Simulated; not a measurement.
# ReO6MgSr2, a composed functional: a self-consistent calculation at fixed positions

Program: an electronic-structure code (development build), plane waves with its own PAW datasets. The cell is a slab in vacuum. It was generated, and needn't be a real material.

## Input

Lengths are in Å, energies in eV and positions fractional. Keys for the starting density, mixing and convergence are left out.

```yaml
crystal:
  lattice:
    - [5.655445, 0.0, 0.0]
    - [0.095597, -5.619783, 0.0]
    - [0.0, 0.0, 19.04983802]
  atoms:
    - { symbol: Re, position: [0.391525, 0.643195, 0.55336202] }
    - { symbol: O, position: [0.633358, 0.879677, 0.55313771] }
    - { symbol: O, position: [0.140427, 0.879134, 0.55380198] }
    - { symbol: O, position: [0.134659, 0.390632, 0.55289867] }
    - { symbol: O, position: [0.627563, 0.387613, 0.55298614] }
    - { symbol: Mg, position: [0.880589, 0.138123, 0.55130943] }
    - { symbol: O, position: [0.381898, 0.617691, 0.45069898] }
    - { symbol: O, position: [0.874408, 0.138075, 0.44638856] }
    - { symbol: Sr, position: [0.378893, 0.123016, 0.44619802] }
    - { symbol: Sr, position: [0.869658, 0.630951, 0.44643619] }
kpoints:
  mp_grid: { grid: [3, 3, 1], shift: [0.0, 0.5, 0.0] }
magnetization:
  spin_polarized: false
scf:
  occupations: { method: fermi_dirac }
  lower_state_search: "off"
hamiltonian:
  pseudopotentials: { kind: paw }
  xc: { exchange: { rpbe: 0.65, pbe: 0.35 }, correlation: lda }
efield:
  axis: 3
  dipole_correction: true
basis:
  ecutwfc: 420
```

## Result

- Free energy: -23550.3189 eV per cell, -2355.0319 eV per atom (its zero depends on the PAW datasets)
- Energy extrapolated to zero smearing: -23550.2162 eV per cell
- Valence electrons: 81
- k-points at the start of the run: 5
- Spin: not polarised

Electrons near each atom are the smooth valence density's integral over a sphere (radii in Å: Re 1.40, O 0.95, Mg 1.40, Sr 1.40). The spheres may overlap, only waves up to 11 Å⁻¹ are summed, and the values aren't ionic charges.

| Atom | Electrons |
|---|---|
| Re 1 | 14.01 |
| O 2 | 5.71 |
| O 3 | 5.69 |
| O 4 | 5.64 |
| O 5 | 5.70 |
| Mg 6 | 9.69 |
| O 7 | 5.66 |
| O 8 | 5.59 |
| Sr 9 | 7.96 |
| Sr 10 | 7.96 |

Long-wave Fourier components of the smooth valence density, as its integral over the cell times exp(-iG·r), in electrons:

| h k l | d, Å | Re | Im |
|---|---|---|---|
| 0 0 1 | 19.050 | -75.6 | 5.68 |
| 0 0 2 | 9.525 | 60.6 | -10.7 |
| 0 0 3 | 6.350 | -39.4 | 14.3 |
| 1 0 0 | 5.655 | -3.68 | -1.39 |
| 0 1 0 | 5.620 | -2.51 | 2.84 |
| 1 0 1 | 5.421 | 4.50 | 0.13 |
| 1 0 -1 | 5.421 | 2.34 | 2.41 |
| 0 1 1 | 5.390 | 0.93 | -3.54 |
| 0 1 -1 | 5.390 | 3.75 | -1.71 |
| 1 0 2 | 4.862 | -4.53 | 0.99 |
| 1 0 -2 | 4.862 | -0.88 | -2.89 |
| 0 1 2 | 4.840 | 0.54 | 3.56 |
| 0 1 -2 | 4.840 | -4.30 | 0.52 |
| 0 0 4 | 4.763 | 16.1 | -16.0 |

This state isn't known to be the ground state.
